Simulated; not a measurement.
# Se4Tl2Fe2Sm2Ru4, PBE: a self-consistent calculation at fixed positions

Program: an electronic-structure code (development build), plane waves with its own PAW datasets. The cell is a stack of two films. It was generated, and needn't be a real material.

## Input

Lengths are in Å, energies in eV and positions fractional. Keys for the starting density, mixing and convergence are left out.

```yaml
crystal:
  lattice:
    - [5.583804, 0.00398, 0.017596]
    - [-2.788003, 5.491117, -0.055817]
    - [0.03753, -0.102365, 11.926928]
  atoms:
    - { symbol: Se, position: [0.060191, 0.166307, 0.329961] }
    - { symbol: Se, position: [0.951436, 0.808214, 0.064856] }
    - { symbol: Tl, position: [0.597537, 0.251521, 0.143564] }
    - { symbol: Tl, position: [0.350876, 0.721175, 0.265982] }
    - { symbol: Fe, position: [0.843612, 0.275904, 0.487456] }
    - { symbol: Fe, position: [0.365295, 0.268996, 0.490154] }
    - { symbol: Se, position: [0.718776, 0.529601, 0.467001] }
    - { symbol: Se, position: [0.441494, 0.911711, 0.548344] }
    - { symbol: Sm, position: [0.08452, 0.74695, 0.807816] }
    - { symbol: Sm, position: [0.465069, 0.425406, 0.917639] }
    - { symbol: Ru, position: [0.616159, 0.804939, 0.700636] }
    - { symbol: Ru, position: [0.772228, 0.112382, 0.864572] }
    - { symbol: Ru, position: [0.536135, 0.25678, 0.724832] }
    - { symbol: Ru, position: [0.145106, 0.30292, 0.678692] }
kpoints:
  mp_grid: { grid: [4, 4, 2], shift: [0.0, 0.5, 0.0] }
magnetization:
  spin_polarized: false
scf:
  occupations: { method: fermi_dirac }
  lower_state_search: "off"
hamiltonian:
  pseudopotentials: { kind: paw }
  xc: pbe
basis:
  ecutwfc: 420
```

## Result

- Free energy: -93716.5619 eV per cell, -6694.0401 eV per atom (its zero depends on the PAW datasets)
- Energy extrapolated to zero smearing: -93715.6021 eV per cell
- Valence electrons: 218
- k-points at the start of the run: 16
- Spin: not polarised

Electrons near each atom are the smooth valence density's integral over a sphere (radii in Å: Se 1.40, Tl 1.40, Fe 1.40, Sm 1.40, Ru 1.40). The spheres may overlap, only waves up to 11 Å⁻¹ are summed, and the values aren't ionic charges.

| Atom | Electrons |
|---|---|
| Se 1 | 14.92 |
| Se 2 | 14.83 |
| Tl 3 | 11.17 |
| Tl 4 | 11.13 |
| Fe 5 | 16.04 |
| Fe 6 | 16.29 |
| Se 7 | 15.93 |
| Se 8 | 15.13 |
| Sm 9 | 13.64 |
| Sm 10 | 13.78 |
| Ru 11 | 15.02 |
| Ru 12 | 14.88 |
| Ru 13 | 15.14 |
| Ru 14 | 14.91 |

Long-wave Fourier components of the smooth valence density, as its integral over the cell times exp(-iG·r), in electrons:

| h k l | d, Å | Re | Im |
|---|---|---|---|
| 0 0 1 | 11.925 | -33.0 | 34.7 |
| 0 0 2 | 5.963 | 4.38 | 5.75 |
| 0 1 0 | 5.492 | 2.53 | -33.0 |
| 0 1 -1 | 5.022 | 1.77 | 24.2 |
| 1 0 0 | 4.981 | -19.3 | 12.0 |
| 1 -1 0 | 4.975 | 5.41 | -7.80 |
| 0 1 1 | 4.957 | 8.09 | 28.1 |
| 1 -1 1 | 4.613 | 2.60 | -15.8 |
| 1 0 -1 | 4.599 | 19.7 | 22.9 |
| 1 0 1 | 4.592 | 7.41 | -10.2 |
| 1 -1 -1 | 4.569 | 13.0 | -9.67 |
| 0 1 -2 | 4.075 | -24.3 | -2.24 |
| 0 1 2 | 4.006 | 1.69 | -19.4 |
| 0 0 3 | 3.975 | -25.0 | -17.4 |

This state isn't known to be the ground state.
